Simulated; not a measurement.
# Ba4Ge2Ga2N2, PBE: a self-consistent calculation at fixed positions

Program: an electronic-structure code (development build), plane waves with its own PAW datasets. The cell is strained, with displaced atoms. It was generated, and needn't be a real material.

## Input

Lengths are in Å, energies in eV and positions fractional. Keys for the starting density, mixing and convergence are left out.

```yaml
crystal:
  lattice:
    - [7.412557, 0.112967, 0.068594]
    - [0.065608, 4.127896, -0.013312]
    - [-2.996919, -0.074812, 9.110826]
  atoms:
    - { symbol: Ba, position: [0.806867, 0.255053, 0.041755] }
    - { symbol: Ba, position: [0.179181, 0.750349, 0.951401] }
    - { symbol: Ba, position: [0.804181, 0.323747, 0.618708] }
    - { symbol: Ba, position: [0.178626, 0.781422, 0.358689] }
    - { symbol: Ge, position: [0.36928, 0.303825, 0.725789] }
    - { symbol: Ge, position: [0.646763, 0.700098, 0.272344] }
    - { symbol: Ga, position: [0.478578, 0.27496, 0.250641] }
    - { symbol: Ga, position: [0.548225, 0.751695, 0.762126] }
    - { symbol: "N", position: [0.195091, 0.304681, 0.193575] }
    - { symbol: "N", position: [0.816768, 0.763874, 0.850869] }
kpoints:
  mp_grid: { grid: [3, 4, 2], shift: [0.5, 0.0, 0.0] }
magnetization:
  spin_polarized: false
scf:
  occupations: { method: fermi_dirac }
  lower_state_search: "off"
hamiltonian:
  pseudopotentials: { kind: paw }
  xc: pbe
basis:
  ecutwfc: 420
```

## Result

- Free energy: -40726.6792 eV per cell, -4072.6679 eV per atom (its zero depends on the PAW datasets)
- Energy extrapolated to zero smearing: -40726.6499 eV per cell
- Valence electrons: 104
- k-points at the start of the run: 14
- Spin: not polarised

Electrons near each atom are the smooth valence density's integral over a sphere (radii in Å: Ba 1.40, Ge 1.40, Ga 1.40, N 1.02). The spheres may overlap, only waves up to 11 Å⁻¹ are summed, and the values aren't ionic charges.

| Atom | Electrons |
|---|---|
| Ba 1 | 7.42 |
| Ba 2 | 7.43 |
| Ba 3 | 7.36 |
| Ba 4 | 7.41 |
| Ge 5 | 12.98 |
| Ge 6 | 13.11 |
| Ga 7 | 12.39 |
| Ga 8 | 12.45 |
| N 9 | 4.70 |
| N 10 | 4.75 |

Long-wave Fourier components of the smooth valence density, as its integral over the cell times exp(-iG·r), in electrons:

| h k l | d, Å | Re | Im |
|---|---|---|---|
| 0 0 1 | 9.138 | 6.44 | -1.23 |
| 1 0 0 | 7.061 | -24.3 | 3.23 |
| 1 0 -1 | 6.648 | 4.83 | 1.77 |
| 1 0 1 | 4.912 | 5.59 | -0.12 |
| 0 0 2 | 4.569 | -39.6 | 3.22 |
| 1 0 -2 | 4.511 | 32.9 | 0.86 |
| 0 1 0 | 4.126 | -11.5 | 0.96 |
| 0 1 -1 | 3.770 | 4.11 | 1.26 |
| 0 1 1 | 3.751 | -0.86 | 2.98 |
| 2 0 -1 | 3.691 | 17.4 | -1.32 |
| 1 1 0 | 3.606 | -5.47 | 1.15 |
| 1 1 -1 | 3.555 | -0.73 | 4.34 |
| 2 0 0 | 3.530 | -4.31 | -3.45 |
| 1 -1 0 | 3.521 | 16.0 | -3.26 |

This state isn't known to be the ground state.
